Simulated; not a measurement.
# Na, PBE: a self-consistent calculation at fixed positions

Program: an electronic-structure code (development build), plane waves with its own PAW datasets. The system is an isolated atom, molecule or cluster in a periodic box.

## Input

Lengths are in Å, energies in eV and positions fractional. Keys for the starting density, mixing and convergence are left out.

```yaml
crystal:
  lattice:
    - [9.084471, 0.0, 0.0]
    - [0.0, 10.804296, 0.0]
    - [0.0, 0.0, 11.562851]
  atoms:
    - { symbol: Na, position: [0.907733, 0.753582, 0.988435] }
kpoints:
  mp_grid: { grid: [1, 1, 1], shift: [0.0, 0.0, 0.0] }
magnetization:
  spin_polarized: false
scf:
  occupations: { method: gaussian, width: 0.0606 }
  lower_state_search: "off"
hamiltonian:
  pseudopotentials: { kind: paw }
  xc: pbe
basis:
  ecutwfc: 420
```

## Result

- Free energy: -1485.1834 eV per cell, -1485.1834 eV per atom (its zero depends on the PAW datasets)
- Energy extrapolated to zero smearing: -1485.1663 eV per cell
- Valence electrons: 9
- k-points at the start of the run: 1
- Spin: not polarised

Electrons near each atom are the smooth valence density's integral over a sphere (radii in Å: Na 1.40). The spheres may overlap, only waves up to 11 Å⁻¹ are summed, and the values aren't ionic charges.

| Atom | Electrons |
|---|---|
| Na 1 | 8.16 |

Long-wave Fourier components of the smooth valence density, as its integral over the cell times exp(-iG·r), in electrons:

| h k l | d, Å | Re | Im |
|---|---|---|---|
| 0 0 1 | 11.563 | 8.63 | 0.63 |
| 0 1 0 | 10.804 | 0.19 | 8.61 |
| 1 0 0 | 9.085 | 7.07 | 4.63 |
| 0 1 1 | 7.894 | -0.42 | 8.32 |
| 0 1 -1 | 7.894 | 0.79 | 8.30 |
| 1 0 1 | 7.144 | 6.52 | 4.98 |
| 1 0 -1 | 7.144 | 7.18 | 3.99 |
| 1 1 0 | 6.953 | -4.32 | 6.94 |
| 1 -1 0 | 6.953 | 4.63 | -6.74 |
| 1 1 1 | 5.959 | -4.70 | 6.44 |
| 1 1 -1 | 5.959 | -3.72 | 7.05 |
| 1 -1 1 | 5.959 | 4.98 | -6.23 |
| 1 -1 -1 | 5.959 | 4.03 | -6.88 |
| 0 0 2 | 5.781 | 7.86 | 1.15 |

This state isn't known to be the ground state.
